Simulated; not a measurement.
# F6SiYCs2, a composed functional: a self-consistent calculation at fixed positions

Program: an electronic-structure code (development build), plane waves with its own PAW datasets. The cell is a known structure type with other elements put in, then strained and with its atoms displaced. It was generated, and needn't be a real material.

## Input

Lengths are in Å, energies in eV and positions fractional. Keys for the starting density, mixing and convergence are left out.

```yaml
crystal:
  lattice:
    - [0.093222, 4.718652, 4.685731]
    - [4.696657, 0.018728, 4.760225]
    - [4.628118, 4.724607, 0.087267]
  atoms:
    - { symbol: F, position: [0.771414, 0.242834, 0.209382] }
    - { symbol: F, position: [0.224169, 0.764177, 0.236928] }
    - { symbol: F, position: [0.255389, 0.767128, 0.741286] }
    - { symbol: F, position: [0.764993, 0.230237, 0.780215] }
    - { symbol: F, position: [0.231035, 0.234224, 0.759307] }
    - { symbol: F, position: [0.787445, 0.753901, 0.218841] }
    - { symbol: Si, position: [0.550631, 0.478107, 0.475477] }
    - { symbol: "Y", position: [0.021299, 0.993372, 0.993918] }
    - { symbol: Cs, position: [0.238323, 0.245625, 0.276174] }
    - { symbol: Cs, position: [0.729236, 0.767404, 0.756815] }
kpoints:
  mp_grid: { grid: [4, 4, 4], shift: [0.5, 0.0, 0.0] }
magnetization:
  spin_polarized: false
scf:
  occupations: { method: fermi_dirac, width: 0.0271 }
  lower_state_search: "off"
hamiltonian:
  pseudopotentials: { kind: paw }
  xc: { exchange: rpw86, correlation: lda }
basis:
  ecutwfc: 420
```

## Result

- Free energy: -21130.5249 eV per cell, -2113.0525 eV per atom (its zero depends on the PAW datasets)
- Energy extrapolated to zero smearing: -21130.5131 eV per cell
- Valence electrons: 75
- k-points at the start of the run: 32
- Spin: not polarised

Electrons near each atom are the smooth valence density's integral over a sphere (radii in Å: F 0.96, Si 1.40, Y 1.40, Cs 1.40). The spheres may overlap, only waves up to 11 Å⁻¹ are summed, and the values aren't ionic charges.

| Atom | Electrons |
|---|---|
| F 1 | 6.72 |
| F 2 | 6.72 |
| F 3 | 6.70 |
| F 4 | 6.71 |
| F 5 | 6.72 |
| F 6 | 6.71 |
| Si 7 | 2.58 |
| Y 8 | 9.10 |
| Cs 9 | 6.68 |
| Cs 10 | 6.68 |

Long-wave Fourier components of the smooth valence density, as its integral over the cell times exp(-iG·r), in electrons:

| h k l | d, Å | Re | Im |
|---|---|---|---|
| 1 1 1 | 5.468 | 11.1 | -0.23 |
| 0 1 0 | 5.439 | 9.74 | -0.01 |
| 0 0 1 | 5.332 | 9.65 | 0.26 |
| 1 0 0 | 5.322 | 10.0 | -0.52 |
| 1 0 1 | 4.712 | 12.0 | 0.28 |
| 1 1 0 | 4.677 | 12.0 | -2.30 |
| 0 1 1 | 4.614 | 12.0 | 2.10 |
| 1 2 1 | 3.343 | 3.25 | -1.40 |
| 2 1 1 | 3.324 | 3.32 | -1.82 |
| 0 1 -1 | 3.315 | 2.88 | -2.17 |
| 1 1 2 | 3.305 | 3.51 | -1.15 |
| 1 -1 0 | 3.288 | 2.37 | -1.18 |
| 1 0 -1 | 3.229 | 2.96 | 4.98 |
| 2 2 1 | 2.850 | 4.00 | -0.69 |

This state isn't known to be the ground state.
